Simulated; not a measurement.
# Sn2S6Li4, PBE: a self-consistent calculation at fixed positions

Program: an electronic-structure code (development build), plane waves with its own PAW datasets. The cell is a known structure type with other elements put in, then strained and with its atoms displaced. It was generated, and needn't be a real material.

## Input

Lengths are in Å, energies in eV and positions fractional. Keys for the starting density, mixing and convergence are left out.

```yaml
crystal:
  lattice:
    - [-0.068905, 7.201714, 0.014294]
    - [5.991157, -3.660661, 0.157909]
    - [3.626895, -0.051378, -6.499846]
  atoms:
    - { symbol: Sn, position: [0.108112, 0.505279, 0.807497] }
    - { symbol: Sn, position: [0.374599, 0.527328, 0.302111] }
    - { symbol: S, position: [0.215688, 0.2288, 0.731945] }
    - { symbol: S, position: [0.959439, 0.139085, 0.276248] }
    - { symbol: S, position: [0.505739, 0.820411, 0.671937] }
    - { symbol: S, position: [0.335257, 0.888789, 0.199386] }
    - { symbol: S, position: [0.889295, 0.575003, 0.789507] }
    - { symbol: S, position: [0.626143, 0.494327, 0.248239] }
    - { symbol: Li, position: [0.49717, 0.192637, 0.789642] }
    - { symbol: Li, position: [0.662256, 0.178829, 0.319047] }
    - { symbol: Li, position: [0.810573, 0.806158, 0.86847] }
    - { symbol: Li, position: [0.948861, 0.725631, 0.33993] }
kpoints:
  mp_grid: { grid: [3, 4, 3], shift: [0.0, 0.5, 0.5] }
magnetization:
  spin_polarized: false
scf:
  occupations: { method: fermi_dirac }
  lower_state_search: "off"
hamiltonian:
  pseudopotentials: { kind: paw }
  xc: pbe
basis:
  ecutwfc: 420
```

## Result

- Free energy: -18282.9381 eV per cell, -1523.5782 eV per atom (its zero depends on the PAW datasets)
- Energy extrapolated to zero smearing: -18282.9378 eV per cell
- Valence electrons: 76
- k-points at the start of the run: 18
- Spin: not polarised

Electrons near each atom are the smooth valence density's integral over a sphere (radii in Å: Sn 1.40, S 1.32, Li 1.40). The spheres may overlap, only waves up to 11 Å⁻¹ are summed, and the values aren't ionic charges.

| Atom | Electrons |
|---|---|
| Sn 1 | 12.81 |
| Sn 2 | 12.46 |
| S 3 | 5.24 |
| S 4 | 5.13 |
| S 5 | 5.29 |
| S 6 | 5.22 |
| S 7 | 6.00 |
| S 8 | 5.76 |
| Li 9 | 2.68 |
| Li 10 | 2.96 |
| Li 11 | 2.73 |
| Li 12 | 2.69 |

Long-wave Fourier components of the smooth valence density, as its integral over the cell times exp(-iG·r), in electrons:

| h k l | d, Å | Re | Im |
|---|---|---|---|
| 0 0 1 | 6.598 | -0.63 | -0.76 |
| 1 -1 0 | 5.992 | -1.22 | 11.3 |
| 1 0 0 | 5.908 | -1.00 | -11.6 |
| 0 1 1 | 5.568 | -1.62 | -2.03 |
| 0 1 0 | 5.282 | -19.4 | 3.49 |
| 1 -1 -1 | 5.175 | -6.46 | 7.09 |
| 1 0 1 | 5.094 | 8.47 | 14.4 |
| 1 -1 1 | 3.943 | -2.66 | -13.2 |
| 1 0 -1 | 3.932 | 3.74 | -12.4 |
| 0 1 2 | 3.661 | 14.7 | -12.7 |
| 2 -1 0 | 3.600 | 7.78 | 0.61 |
| 1 -2 -1 | 3.499 | 8.30 | -24.1 |
| 1 1 1 | 3.441 | -8.95 | -27.5 |
| 0 1 -1 | 3.422 | -1.14 | 2.19 |

This state isn't known to be the ground state.
